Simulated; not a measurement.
# Be16O16, PBE +U: a self-consistent calculation at fixed positions

Program: an electronic-structure code (development build), plane waves with its own PAW datasets. The cell is a slab in vacuum. It was generated, and needn't be a real material.

## Input

Lengths are in Å, energies in eV and positions fractional. Keys for the starting density, mixing and convergence are left out.

```yaml
crystal:
  lattice:
    - [10.66960626, 0.0, 0.0]
    - [-5.33480313, 9.24015007, 0.0]
    - [0.0, 0.0, 12.0]
  atoms:
    - { symbol: Be, position: [0.012719143, 0.006359572, 0.5] }
    - { symbol: Be, position: [0.0, 0.25, 0.5] }
    - { symbol: Be, position: [0.0, 0.5, 0.5] }
    - { symbol: Be, position: [0.0, 0.75, 0.5] }
    - { symbol: Be, position: [0.25, 0.0, 0.5] }
    - { symbol: Be, position: [0.25, 0.25, 0.5] }
    - { symbol: Be, position: [0.25, 0.5, 0.5] }
    - { symbol: Be, position: [0.25, 0.75, 0.5] }
    - { symbol: Be, position: [0.5, 0.0, 0.5] }
    - { symbol: Be, position: [0.5, 0.25, 0.5] }
    - { symbol: Be, position: [0.5, 0.5, 0.5] }
    - { symbol: Be, position: [0.5, 0.75, 0.5] }
    - { symbol: Be, position: [0.743640428, 0.006359572, 0.5] }
    - { symbol: Be, position: [0.75, 0.25, 0.5] }
    - { symbol: Be, position: [0.75, 0.5, 0.5] }
    - { symbol: Be, position: [0.743640428, 0.737280857, 0.5] }
    - { symbol: O, position: [0.083333333, 0.166666667, 0.5] }
    - { symbol: O, position: [0.083333333, 0.416666667, 0.5] }
    - { symbol: O, position: [0.083333333, 0.666666667, 0.5] }
    - { symbol: O, position: [0.083333333, 0.916666667, 0.5] }
    - { symbol: O, position: [0.333333333, 0.166666667, 0.5] }
    - { symbol: O, position: [0.333333333, 0.416666667, 0.5] }
    - { symbol: O, position: [0.333333333, 0.666666667, 0.5] }
    - { symbol: O, position: [0.333333333, 0.916666667, 0.5] }
    - { symbol: O, position: [0.583333333, 0.166666667, 0.5] }
    - { symbol: O, position: [0.583333333, 0.416666667, 0.5] }
    - { symbol: O, position: [0.583333333, 0.666666667, 0.5] }
    - { symbol: O, position: [0.583333333, 0.916666667, 0.5] }
    - { symbol: O, position: [0.833333333, 0.166666667, 0.5] }
    - { symbol: O, position: [0.833333333, 0.416666667, 0.5] }
    - { symbol: O, position: [0.833333333, 0.666666667, 0.5] }
    - { symbol: O, position: [0.833333333, 0.916666667, 0.5] }
kpoints:
  mp_grid: { grid: [2, 2, 1], shift: [0.0, 0.0, 0.0] }
magnetization:
  spin_polarized: true
  initial_magnetization: 1.0
scf:
  occupations: { method: fermi_dirac, width: 0.0219 }
hamiltonian:
  pseudopotentials: { kind: paw }
  xc: pbe
  hubbard:
    projectors: all-electron-ortho-atomic
    sites: [{ species: O, l: p, u_eff: 7.86 }]
basis:
  ecutwfc: 420
total_charge: 1
```

## Result

- Free energy: -10581.2987 eV per cell, -330.6656 eV per atom (its zero depends on the PAW datasets)
- Energy extrapolated to zero smearing: -10581.2987 eV per cell
- Valence electrons: 127
- k-points at the start of the run: 4 (the crystal's symmetry wasn't imposed)
- Spin: collinear
- Total spin moment of the cell: about -1.0 μB

Electrons near each atom are the smooth valence density's integral over a sphere (radii in Å: Be 1.31, O 0.95). The spheres may overlap, only waves up to 11 Å⁻¹ are summed, and the values aren't ionic charges. The spin moments are the program's own, from other spheres that don't overlap.

| Atom | Electrons | Spin moment, μB |
|---|---|---|
| Be 1 | 4.78 | 0.00 |
| Be 2 | 4.71 | 0.00 |
| Be 3 | 4.72 | 0.00 |
| Be 4 | 4.71 | 0.00 |
| Be 5 | 4.72 | 0.00 |
| Be 6 | 4.72 | 0.00 |
| Be 7 | 4.72 | 0.00 |
| Be 8 | 4.72 | 0.00 |
| Be 9 | 4.72 | 0.00 |
| Be 10 | 4.71 | 0.00 |
| Be 11 | 4.72 | 0.00 |
| Be 12 | 4.71 | 0.00 |
| Be 13 | 4.78 | 0.00 |
| Be 14 | 4.72 | 0.00 |
| Be 15 | 4.72 | 0.00 |
| Be 16 | 4.78 | 0.00 |
| O 17 | 6.02 | 0.00 |
| O 18 | 6.00 | 0.00 |
| O 19 | 6.00 | 0.00 |
| O 20 | 6.02 | 0.00 |
| O 21 | 6.00 | 0.00 |
| O 22 | 6.00 | 0.00 |
| O 23 | 6.00 | 0.00 |
| O 24 | 6.00 | 0.00 |
| O 25 | 6.00 | 0.00 |
| O 26 | 6.00 | 0.00 |
| O 27 | 6.02 | 0.00 |
| O 28 | 6.02 | 0.00 |
| O 29 | 6.02 | 0.00 |
| O 30 | 6.00 | 0.00 |
| O 31 | 6.02 | 0.00 |
| O 32 | 5.59 | -0.68 |

Long-wave Fourier components of the smooth valence density, as its integral over the cell times exp(-iG·r), in electrons:

| h k l | d, Å | Re | Im |
|---|---|---|---|
| 0 0 1 | 12.000 | -123 | 0.00 |
| 0 1 0 | 9.240 | -0.56 | -0.37 |
| 1 0 0 | 9.240 | -0.37 | -0.56 |
| 1 -1 0 | 9.240 | -0.56 | -0.37 |
| 0 1 1 | 7.321 | 0.51 | 0.34 |
| 0 1 -1 | 7.321 | 0.51 | 0.34 |
| 1 0 1 | 7.321 | 0.34 | 0.51 |
| 1 0 -1 | 7.321 | 0.34 | 0.51 |
| 1 -1 1 | 7.321 | 0.51 | 0.34 |
| 1 -1 -1 | 7.321 | 0.51 | 0.34 |
| 0 0 2 | 6.000 | 113 | 0.00 |
| 1 1 0 | 5.335 | 0.00 | -0.70 |
| 1 -2 0 | 5.335 | -0.70 | 0.00 |
| 2 -1 0 | 5.335 | 0.00 | -0.70 |

This state isn't known to be the ground state.
